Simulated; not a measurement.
# Hg2CdSnCa4, a composed functional: a self-consistent calculation at fixed positions

Program: an electronic-structure code (development build), plane waves with its own PAW datasets. The cell is a known structure type with other elements put in, then strained and with its atoms displaced. It was generated, and needn't be a real material.

## Input

Lengths are in Å, energies in eV and positions fractional. Keys for the starting density, mixing and convergence are left out.

```yaml
crystal:
  lattice:
    - [-4.050928, 4.047527, 3.424619]
    - [4.090643, -4.077453, 3.505916]
    - [4.037412, 4.063937, -3.459554]
  atoms:
    - { symbol: Hg, position: [0.500057, 0.997283, 0.502867] }
    - { symbol: Hg, position: [0.997337, 0.505286, 0.492988] }
    - { symbol: Cd, position: [0.502833, 0.507444, 0.004668] }
    - { symbol: Sn, position: [0.006651, 0.005099, 0.999707] }
    - { symbol: Ca, position: [0.415674, 0.421652, 0.370854] }
    - { symbol: Ca, position: [0.589905, 0.952211, 0.003583] }
    - { symbol: Ca, position: [0.065669, 0.064016, 0.640105] }
    - { symbol: Ca, position: [0.948873, 0.582686, 0.007195] }
kpoints:
  mp_grid: { grid: [4, 4, 3], shift: [0.5, 0.5, 0.0] }
magnetization:
  spin_polarized: false
scf:
  occupations: { method: fermi_dirac }
  lower_state_search: "off"
hamiltonian:
  pseudopotentials: { kind: paw }
  xc: { exchange: r2scan, correlation: pbe }
basis:
  ecutwfc: 500
```

## Result

- Free energy: -49245.1147 eV per cell, -6155.6393 eV per atom (its zero depends on the PAW datasets)
- Energy extrapolated to zero smearing: -49245.0420 eV per cell
- Valence electrons: 114
- k-points at the start of the run: 24
- Spin: not polarised

Electrons near each atom are the smooth valence density's integral over a sphere (radii in Å: Hg 1.40, Cd 1.40, Sn 1.40, Ca 1.40). The spheres may overlap, only waves up to 11 Å⁻¹ are summed, and the values aren't ionic charges.

| Atom | Electrons |
|---|---|
| Hg 1 | 18.55 |
| Hg 2 | 18.55 |
| Cd 3 | 18.88 |
| Sn 4 | 12.60 |
| Ca 5 | 8.49 |
| Ca 6 | 8.50 |
| Ca 7 | 8.50 |
| Ca 8 | 8.47 |

Long-wave Fourier components of the smooth valence density, as its integral over the cell times exp(-iG·r), in electrons:

| h k l | d, Å | Re | Im |
|---|---|---|---|
| 1 -1 0 | 5.751 | 0.50 | 0.19 |
| 0 0 1 | 5.732 | 0.40 | -1.13 |
| 0 1 0 | 5.303 | -4.77 | 0.73 |
| 0 1 -1 | 5.291 | -4.88 | -2.00 |
| 1 0 0 | 5.247 | -4.56 | -0.32 |
| 1 0 -1 | 5.244 | -4.65 | 1.20 |
| 1 -1 -1 | 4.064 | 38.5 | 0.25 |
| 1 -1 1 | 4.056 | 38.7 | 1.42 |
| 1 1 -1 | 3.465 | 27.5 | -0.85 |
| 1 -2 0 | 3.240 | -6.26 | 16.7 |
| 1 -2 1 | 3.235 | -5.60 | 13.2 |
| 0 1 1 | 3.223 | -4.69 | 17.0 |
| 0 1 -2 | 3.215 | -6.30 | 17.3 |
| 1 0 1 | 3.208 | -4.78 | 15.4 |

This state isn't known to be the ground state.
